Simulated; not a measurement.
# Au4Er2Si4, PBE: a self-consistent calculation at fixed positions

Program: an electronic-structure code (development build), plane waves with its own PAW datasets. The cell matches entry 1510395 of the Crystallography Open Database, at 0.971 times its volume per atom.

## Input

Lengths are in Å, energies in eV and positions fractional. Keys for the starting density, mixing and convergence are left out.

```yaml
crystal:
  lattice:
    - [0.0, 0.0, 10.07034719]
    - [4.2024143, 0.0, 0.0]
    - [0.0, 4.2024143, 0.0]
  atoms:
    - { symbol: Au, position: [0.25, 0.0, 0.5] }
    - { symbol: Au, position: [0.75, 0.5, 0.0] }
    - { symbol: Au, position: [0.25, 0.5, 0.0] }
    - { symbol: Au, position: [0.75, 0.0, 0.5] }
    - { symbol: Er, position: [0.0, 0.0, 0.0] }
    - { symbol: Er, position: [0.5, 0.5, 0.5] }
    - { symbol: Si, position: [0.39, 0.0, 0.0] }
    - { symbol: Si, position: [0.89, 0.5, 0.5] }
    - { symbol: Si, position: [0.11, 0.5, 0.5] }
    - { symbol: Si, position: [0.61, 0.0, 0.0] }
kpoints:
  mp_grid: { grid: [2, 4, 4], shift: [0.0, 0.0, 0.0] }
magnetization:
  spin_polarized: true
scf:
  occupations: { method: gaussian, width: 0.1287 }
hamiltonian:
  pseudopotentials: { kind: paw }
  xc: pbe
basis:
  ecutwfc: 420
```

## Result

- Free energy: -79320.3397 eV per cell, -7932.0340 eV per atom (its zero depends on the PAW datasets)
- Energy extrapolated to zero smearing: -79320.2886 eV per cell
- Valence electrons: 136
- k-points at the start of the run: 20 (the crystal's symmetry wasn't imposed)
- Spin: collinear
- Total spin moment of the cell: about 5.1 μB

Electrons near each atom are the smooth valence density's integral over a sphere (radii in Å: Au 1.40, Er 1.40, Si 1.40). The spheres may overlap, only waves up to 11 Å⁻¹ are summed, and the values aren't ionic charges. The spin moments are the program's own, from other spheres that don't overlap.

| Atom | Electrons | Spin moment, μB |
|---|---|---|
| Au 1 | 18.10 | 0.00 |
| Au 2 | 18.10 | 0.00 |
| Au 3 | 18.10 | 0.00 |
| Au 4 | 18.10 | 0.00 |
| Er 5 | 19.90 | 2.54 |
| Er 6 | 19.90 | 2.54 |
| Si 7 | 3.74 | 0.00 |
| Si 8 | 3.74 | 0.00 |
| Si 9 | 3.74 | 0.00 |
| Si 10 | 3.74 | 0.00 |

Long-wave Fourier components of the smooth valence density, as the integral over the cell of the density times exp(-iG·r), in electrons:

| h k l | d, Å | Re | Im |
|---|---|---|---|
| 2 0 0 | 5.035 | -24.3 | 0.00 |
| 1 0 1 | 3.878 | 27.5 | 0.00 |
| 1 0 -1 | 3.878 | 27.5 | 0.00 |
| 1 1 0 | 3.878 | 27.5 | 0.00 |
| 1 -1 0 | 3.878 | 27.5 | 0.00 |
| 0 1 1 | 2.972 | -13.6 | 0.00 |
| 0 1 -1 | 2.972 | -13.6 | 0.00 |
| 3 0 1 | 2.623 | 27.4 | 0.00 |
| 3 0 -1 | 2.623 | 27.4 | 0.00 |
| 3 1 0 | 2.623 | 27.4 | 0.00 |
| 3 -1 0 | 2.623 | 27.4 | 0.00 |
| 2 1 1 | 2.559 | 66.1 | 0.00 |
| 2 1 -1 | 2.559 | 66.1 | 0.00 |
| 2 -1 1 | 2.559 | 66.1 | 0.00 |

This state isn't known to be the ground state. An open f shell has many self-consistent states, and a run often ends in a higher one.
